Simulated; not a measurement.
# BiCl3, r2SCAN: a self-consistent calculation at fixed positions

Program: an electronic-structure code (development build), plane waves with its own PAW datasets. The system is an isolated atom, molecule or cluster in a periodic box.

## Input

Lengths are in Å, energies in eV and positions fractional. Keys for the starting density, mixing and convergence are left out.

```yaml
crystal:
  lattice:
    - [12.30083, 0.0, 0.0]
    - [0.0, 12.637073, 0.0]
    - [0.0, 0.0, 11.328454]
  atoms:
    - { symbol: Bi, position: [0.481003658, 0.467290268, 0.524385126] }
    - { symbol: Cl, position: [0.361000484, 0.389093651, 0.391986903] }
    - { symbol: Cl, position: [0.478752819, 0.648604886, 0.580457161] }
    - { symbol: Cl, position: [0.638999516, 0.351395114, 0.608013097] }
kpoints:
  mp_grid: { grid: [1, 1, 1], shift: [0.0, 0.0, 0.0] }
magnetization:
  spin_polarized: false
scf:
  occupations: { method: gaussian, width: 0.0463 }
  lower_state_search: "off"
hamiltonian:
  pseudopotentials: { kind: paw }
  xc: r2scan
basis:
  ecutwfc: 500
```

## Result

- Free energy: -15663.6611 eV per cell, -3915.9153 eV per atom (its zero depends on the PAW datasets)
- Energy extrapolated to zero smearing: -15663.6611 eV per cell
- Valence electrons: 36
- k-points at the start of the run: 1
- Spin: not polarised

Electrons near each atom are the smooth valence density's integral over a sphere (radii in Å: Bi 1.40, Cl 1.28). The spheres may overlap, only waves up to 11 Å⁻¹ are summed, and the values aren't ionic charges.

| Atom | Electrons |
|---|---|
| Bi 1 | 12.74 |
| Cl 2 | 6.26 |
| Cl 3 | 6.24 |
| Cl 4 | 6.15 |

Long-wave Fourier components of the smooth valence density, as its integral over the cell times exp(-iG·r), in electrons:

| h k l | d, Å | Re | Im |
|---|---|---|---|
| 0 1 0 | 12.637 | -27.0 | -7.29 |
| 1 0 0 | 12.301 | -29.3 | -2.45 |
| 0 0 1 | 11.329 | -30.1 | 5.47 |
| 1 1 0 | 8.815 | 23.8 | 6.47 |
| 1 -1 0 | 8.815 | 21.2 | -0.72 |
| 0 1 1 | 8.435 | 21.6 | 2.26 |
| 0 1 -1 | 8.435 | 24.5 | 8.65 |
| 1 0 1 | 8.333 | 19.4 | -2.93 |
| 1 0 -1 | 8.333 | 30.8 | 7.42 |
| 1 1 1 | 6.957 | -15.2 | 2.71 |
| 1 1 -1 | 6.957 | -25.9 | -13.1 |
| 1 -1 1 | 6.957 | -16.5 | -1.17 |
| 1 -1 -1 | 6.957 | -20.8 | 1.61 |
| 0 2 0 | 6.319 | 8.68 | 10.9 |

This state isn't known to be the ground state.
